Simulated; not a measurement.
# Au8Si8Ce4, PBE: a self-consistent calculation at fixed positions

Program: an electronic-structure code (development build), plane waves with its own PAW datasets. The cell is a slab in vacuum. It was generated, and needn't be a real material.

## Input

Lengths are in Å, energies in eV and positions fractional. Keys for the starting density, mixing and convergence are left out.

```yaml
crystal:
  lattice:
    - [8.635833, 0.0, 0.0]
    - [-1.097051, 4.249945, 0.0]
    - [0.0, 0.0, 20.138784]
  atoms:
    - { symbol: Au, position: [0.596393, 0.297071, 0.029998] }
    - { symbol: Au, position: [0.98731, 0.488999, 0.175772] }
    - { symbol: Au, position: [0.427392, 0.689419, 0.309894] }
    - { symbol: Au, position: [0.818194, 0.988452, 0.447247] }
    - { symbol: Au, position: [0.819146, 0.901432, 0.09384] }
    - { symbol: Au, position: [0.227293, 0.062109, 0.233895] }
    - { symbol: Au, position: [0.598982, 0.31505, 0.370353] }
    - { symbol: Au, position: [0.027855, 0.45241, 0.511888] }
    - { symbol: Si, position: [0.514087, 0.782802, 0.097836] }
    - { symbol: Si, position: [0.901123, 0.937328, 0.225615] }
    - { symbol: Si, position: [0.318556, 0.168033, 0.364539] }
    - { symbol: Si, position: [0.718871, 0.327047, 0.501697] }
    - { symbol: Si, position: [0.918527, 0.436595, 0.04056] }
    - { symbol: Si, position: [0.313815, 0.654749, 0.182824] }
    - { symbol: Si, position: [0.735481, 0.823593, 0.32078] }
    - { symbol: Si, position: [0.139299, 0.132105, 0.446795] }
    - { symbol: Ce, position: [0.200008, 0.118259, 0.076056] }
    - { symbol: Ce, position: [0.628242, 0.336066, 0.199269] }
    - { symbol: Ce, position: [0.033481, 0.504644, 0.344701] }
    - { symbol: Ce, position: [0.427593, 0.736489, 0.468161] }
kpoints:
  mp_grid: { grid: [2, 4, 1], shift: [0.0, 0.5, 0.0] }
magnetization:
  spin_polarized: false
scf:
  occupations: { method: fermi_dirac }
  lower_state_search: "off"
hamiltonian:
  pseudopotentials: { kind: paw }
  xc: pbe
basis:
  ecutwfc: 420
```

## Result

- Free energy: -136587.8642 eV per cell, -6829.3932 eV per atom (its zero depends on the PAW datasets)
- Energy extrapolated to zero smearing: -136587.3330 eV per cell
- Valence electrons: 232
- k-points at the start of the run: 4
- Spin: not polarised

Electrons near each atom are the smooth valence density's integral over a sphere (radii in Å: Au 1.40, Si 1.40, Ce 1.40). The spheres may overlap, only waves up to 11 Å⁻¹ are summed, and the values aren't ionic charges.

| Atom | Electrons |
|---|---|
| Au 1 | 17.76 |
| Au 2 | 17.97 |
| Au 3 | 17.98 |
| Au 4 | 18.06 |
| Au 5 | 17.94 |
| Au 6 | 17.97 |
| Au 7 | 18.04 |
| Au 8 | 17.90 |
| Si 9 | 3.33 |
| Si 10 | 3.45 |
| Si 11 | 3.71 |
| Si 12 | 3.44 |
| Si 13 | 3.13 |
| Si 14 | 3.50 |
| Si 15 | 3.42 |
| Si 16 | 3.61 |
| Ce 17 | 9.24 |
| Ce 18 | 9.28 |
| Ce 19 | 9.27 |
| Ce 20 | 9.27 |

Long-wave Fourier components of the smooth valence density, as the integral over the cell of the density times exp(-iG·r), in electrons:

| h k l | d, Å | Re | Im |
|---|---|---|---|
| 0 0 1 | 20.139 | -18.5 | -132 |
| 0 0 2 | 10.069 | 18.8 | -4.09 |
| 1 0 0 | 8.362 | 5.32 | 18.5 |
| 1 0 1 | 7.723 | -5.28 | 9.26 |
| 1 0 -1 | 7.723 | -4.68 | 2.04 |
| 0 0 3 | 6.713 | -15.6 | -37.5 |
| 1 0 2 | 6.433 | 10.4 | 2.49 |
| 1 0 -2 | 6.433 | 5.71 | 61.8 |
| 1 0 3 | 5.235 | -12.2 | 4.73 |
| 1 0 -3 | 5.235 | -89.0 | -3.03 |
| 0 0 4 | 5.035 | 15.1 | -7.61 |
| 1 0 4 | 4.313 | 0.06 | 2.80 |
| 1 0 -4 | 4.313 | 8.06 | -38.0 |
| 0 1 0 | 4.250 | -8.57 | -18.5 |

This state isn't known to be the ground state. Spin polarisation was switched off, and a magnetic state may lie much lower.
